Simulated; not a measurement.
# Rh3La, r2SCAN: a self-consistent calculation at fixed positions

Program: an electronic-structure code (development build), plane waves with its own PAW datasets. The cell is a known structure type with other elements put in, at an estimated volume. It was generated, and needn't be a real material.

## Input

Lengths are in Å, energies in eV and positions fractional. Keys for the starting density, mixing and convergence are left out.

```yaml
crystal:
  lattice:
    - [4.010438, 0.0, 0.0]
    - [0.0, 4.010438, 0.0]
    - [0.0, 0.0, 4.010438]
  atoms:
    - { symbol: Rh, position: [0.0, 0.5, 0.5] }
    - { symbol: Rh, position: [0.5, 0.0, 0.5] }
    - { symbol: Rh, position: [0.5, 0.5, 0.0] }
    - { symbol: La, position: [0.0, 0.0, 0.0] }
kpoints:
  mp_grid: { grid: [5, 5, 5], shift: [0.0, 0.0, 0.0] }
magnetization:
  spin_polarized: false
scf:
  occupations: { method: fermi_dirac }
  lower_state_search: "off"
hamiltonian:
  pseudopotentials: { kind: paw }
  xc: r2scan
basis:
  ecutwfc: 500
```

## Result

- Free energy: -25511.7417 eV per cell, -6377.9354 eV per atom (its zero depends on the PAW datasets)
- Energy extrapolated to zero smearing: -25511.6828 eV per cell
- Valence electrons: 62
- k-points at the start of the run: 10
- Spin: not polarised

Electrons near each atom are the smooth valence density's integral over a sphere (radii in Å: Rh 1.40, La 1.40). The spheres may overlap, only waves up to 11 Å⁻¹ are summed, and the values aren't ionic charges.

| Atom | Electrons |
|---|---|
| Rh 1 | 16.42 |
| Rh 2 | 16.42 |
| Rh 3 | 16.42 |
| La 4 | 8.70 |

Long-wave Fourier components of the smooth valence density, as the integral over the cell of the density times exp(-iG·r), in electrons:

| h k l | d, Å | Re | Im |
|---|---|---|---|
| 0 0 1 | 4.010 | -6.92 | 0.00 |
| 0 1 0 | 4.010 | -6.92 | 0.00 |
| 1 0 0 | 4.010 | -6.92 | 0.00 |
| 0 1 1 | 2.836 | -6.57 | 0.00 |
| 0 1 -1 | 2.836 | -6.57 | 0.00 |
| 1 0 1 | 2.836 | -6.57 | 0.00 |
| 1 0 -1 | 2.836 | -6.57 | 0.00 |
| 1 1 0 | 2.836 | -6.57 | 0.00 |
| 1 -1 0 | 2.836 | -6.57 | 0.00 |
| 1 1 1 | 2.315 | 26.9 | 0.00 |
| 1 1 -1 | 2.315 | 26.9 | 0.00 |
| 1 -1 1 | 2.315 | 26.9 | 0.00 |
| 1 -1 -1 | 2.315 | 26.9 | 0.00 |
| 0 0 2 | 2.005 | 21.5 | 0.00 |

This state isn't known to be the ground state.
